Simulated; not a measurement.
# ON, BLYP: a self-consistent calculation at fixed positions

Program: an electronic-structure code (development build), plane waves with its own PAW datasets. The cell is a known structure type with other elements put in, then strained and with its atoms displaced. It was generated, and needn't be a real material.

## Input

Lengths are in Å, energies in eV and positions fractional. Keys for the starting density, mixing and convergence are left out.

```yaml
crystal:
  lattice:
    - [-0.008492, 1.91122, 1.915134]
    - [1.893466, 0.003398, 1.903244]
    - [1.896858, 1.902721, 6.0e-06]
  atoms:
    - { symbol: O, position: [0.019468, 0.163799, 0.884056] }
    - { symbol: "N", position: [0.50264, 0.501991, 0.486849] }
kpoints:
  mp_grid: { grid: [8, 8, 8], shift: [0.0, 0.5, 0.0] }
magnetization:
  spin_polarized: false
scf:
  occupations: { method: fermi_dirac }
  lower_state_search: "off"
hamiltonian:
  pseudopotentials: { kind: paw }
  xc: blyp
basis:
  ecutwfc: 420
```

## Result

- Free energy: -946.9244 eV per cell, -473.4622 eV per atom (its zero depends on the PAW datasets)
- Energy extrapolated to zero smearing: -946.9076 eV per cell
- Valence electrons: 11
- k-points at the start of the run: 256
- Spin: not polarised

Electrons near each atom are the smooth valence density's integral over a sphere (radii in Å: O 0.95, N 1.02). The spheres may overlap, only waves up to 11 Å⁻¹ are summed, and the values aren't ionic charges.

| Atom | Electrons |
|---|---|
| O 1 | 5.52 |
| N 2 | 4.57 |

Long-wave Fourier components of the smooth valence density, as the integral over the cell of the density times exp(-iG·r), in electrons:

| h k l | d, Å | Re | Im |
|---|---|---|---|
| 1 0 0 | 2.210 | 0.98 | -0.34 |
| 0 0 1 | 2.197 | 0.21 | 1.92 |
| 1 1 1 | 2.197 | 0.72 | -1.41 |
| 0 1 0 | 2.192 | -0.49 | -2.63 |
| 1 1 0 | 1.909 | 3.04 | -2.70 |
| 1 0 1 | 1.905 | 4.04 | 1.70 |
| 0 1 1 | 1.899 | 4.36 | -0.70 |
| 2 1 1 | 1.353 | 2.10 | -0.75 |
| 1 0 -1 | 1.351 | 1.76 | -1.19 |
| 1 -1 0 | 1.347 | 1.55 | 1.09 |
| 0 1 -1 | 1.344 | 0.47 | -1.47 |
| 1 1 2 | 1.343 | 2.06 | 0.52 |
| 1 2 1 | 1.342 | 0.90 | -1.38 |
| 2 1 0 | 1.155 | -0.13 | -0.76 |

This state isn't known to be the ground state.
